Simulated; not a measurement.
# SnF2N2H4, a composed functional: a self-consistent calculation at fixed positions

Program: an electronic-structure code (development build), plane waves with its own PAW datasets. The cell is a slab in vacuum. It was generated, and needn't be a real material.

## Input

Lengths are in Å, energies in eV and positions fractional. Keys for the starting density, mixing and convergence are left out.

```yaml
crystal:
  lattice:
    - [5.739033, 0.0, 0.0]
    - [-0.985223, -3.228943, 0.0]
    - [0.0, 0.0, 20.84815557]
  atoms:
    - { symbol: Sn, position: [0.235225, 0.126036, 0.59229007] }
    - { symbol: F, position: [0.928498, 0.960637, 0.53252565] }
    - { symbol: F, position: [0.273269, 0.146456, 0.41390896] }
    - { symbol: "N", position: [0.391635, 0.698228, 0.53735246] }
    - { symbol: "N", position: [0.814185, 0.398833, 0.40783804] }
    - { symbol: H, position: [0.341665, 0.67034, 0.48992389] }
    - { symbol: H, position: [0.86409, 0.426466, 0.45823709] }
    - { symbol: H, position: [0.573174, 0.779283, 0.53946499] }
    - { symbol: H, position: [0.624364, 0.314699, 0.40770993] }
kpoints:
  mp_grid: { grid: [4, 6, 1], shift: [0.0, 0.5, 0.0] }
magnetization:
  spin_polarized: false
scf:
  occupations: { method: fermi_dirac }
  lower_state_search: "off"
hamiltonian:
  pseudopotentials: { kind: paw }
  xc: { exchange: pbe, correlation: pbe }
efield:
  axis: 3
  dipole_correction: true
  amplitude: 0.095
basis:
  ecutwfc: 420
```

## Result

- Free energy: -8468.7892 eV per cell, -940.9766 eV per atom (its zero depends on the PAW datasets)
- Energy extrapolated to zero smearing: -8468.6909 eV per cell
- Valence electrons: 42
- k-points at the start of the run: 12
- Spin: not polarised

Electrons near each atom are the smooth valence density's integral over a sphere (radii in Å: Sn 1.40, F 0.96, N 1.02, H 0.66). The spheres may overlap, only waves up to 11 Å⁻¹ are summed, and the values aren't ionic charges.

| Atom | Electrons |
|---|---|
| Sn 1 | 12.24 |
| F 2 | 6.66 |
| F 3 | 6.46 |
| N 4 | 5.31 |
| N 5 | 4.75 |
| H 6 | 0.91 |
| H 7 | 0.84 |
| H 8 | 0.99 |
| H 9 | 0.91 |

Long-wave Fourier components of the smooth valence density, as its integral over the cell times exp(-iG·r), in electrons:

| h k l | d, Å | Re | Im |
|---|---|---|---|
| 0 0 1 | 20.848 | -37.0 | 3.09 |
| 0 0 2 | 10.424 | 23.9 | -5.38 |
| 0 0 3 | 6.949 | -7.75 | 6.64 |
| 1 0 0 | 5.489 | 3.19 | -13.1 |
| 1 0 1 | 5.308 | 2.54 | 11.4 |
| 1 0 -1 | 5.308 | -8.32 | 10.4 |
| 0 0 4 | 5.212 | -6.13 | -7.21 |
| 1 0 2 | 4.857 | -6.43 | -6.13 |
| 1 0 -2 | 4.857 | 10.7 | -4.34 |
| 1 0 3 | 4.308 | 7.00 | -0.57 |
| 1 0 -3 | 4.308 | -9.44 | -2.87 |
| 0 0 5 | 4.170 | 14.0 | 7.61 |
| 1 0 4 | 3.780 | -4.46 | 6.20 |
| 1 0 -4 | 3.780 | 5.51 | 8.72 |

This state isn't known to be the ground state.
